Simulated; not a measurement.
# Sb2Be2Na2, a composed functional: a self-consistent calculation at fixed positions

Program: an electronic-structure code (development build), plane waves with its own PAW datasets. The cell is strained, with displaced atoms. It was generated, and needn't be a real material.

## Input

Lengths are in Å, energies in eV and positions fractional. Keys for the starting density, mixing and convergence are left out.

```yaml
crystal:
  lattice:
    - [4.151202, -0.000527, 0.004505]
    - [-2.076058, 3.577975, 0.004134]
    - [0.010133, 0.016587, 9.347877]
  atoms:
    - { symbol: Sb, position: [0.339495, 0.663853, 0.254887] }
    - { symbol: Sb, position: [0.675887, 0.340806, 0.746976] }
    - { symbol: Be, position: [0.352081, 0.675046, 0.751215] }
    - { symbol: Be, position: [0.663872, 0.31549, 0.250923] }
    - { symbol: Na, position: [0.003748, 0.001367, 0.995164] }
    - { symbol: Na, position: [0.995517, 0.00752, 0.495247] }
kpoints:
  mp_grid: { grid: [5, 5, 2], shift: [0.0, 0.5, 0.0] }
magnetization:
  spin_polarized: false
scf:
  occupations: { method: fermi_dirac, width: 0.0255 }
  lower_state_search: "off"
hamiltonian:
  pseudopotentials: { kind: paw }
  xc: { exchange: r2scan, correlation: pbe }
basis:
  ecutwfc: 500
```

## Result

- Free energy: -16163.5827 eV per cell, -2693.9305 eV per atom (its zero depends on the PAW datasets)
- Energy extrapolated to zero smearing: -16163.5827 eV per cell
- Valence electrons: 52
- k-points at the start of the run: 26
- Spin: not polarised

Electrons near each atom are the smooth valence density's integral over a sphere (radii in Å: Sb 1.40, Be 1.31, Na 1.40). The spheres may overlap, only waves up to 11 Å⁻¹ are summed, and the values aren't ionic charges.

| Atom | Electrons |
|---|---|
| Sb 1 | 13.33 |
| Sb 2 | 13.33 |
| Be 3 | 1.85 |
| Be 4 | 1.85 |
| Na 5 | 8.20 |
| Na 6 | 8.21 |

Long-wave Fourier components of the smooth valence density, as the integral over the cell of the density times exp(-iG·r), in electrons:

| h k l | d, Å | Re | Im |
|---|---|---|---|
| 0 0 1 | 9.348 | -0.70 | 0.01 |
| 0 0 2 | 4.674 | -10.8 | 1.24 |
| 1 -1 0 | 3.591 | 3.49 | 0.83 |
| 1 0 0 | 3.590 | 3.21 | 0.57 |
| 0 1 0 | 3.578 | 2.68 | -0.26 |
| 1 0 1 | 3.356 | -15.6 | 0.49 |
| 1 -1 1 | 3.352 | 16.2 | -1.21 |
| 1 -1 -1 | 3.352 | -15.7 | -0.25 |
| 1 0 -1 | 3.348 | 16.1 | -1.05 |
| 0 1 1 | 3.345 | 15.6 | -0.10 |
| 0 1 -1 | 3.337 | -15.0 | 0.45 |
| 0 0 3 | 3.116 | 1.36 | -0.01 |
| 1 0 2 | 2.852 | 22.6 | 0.23 |
| 1 -1 2 | 2.848 | 20.8 | 0.79 |

This state isn't known to be the ground state.
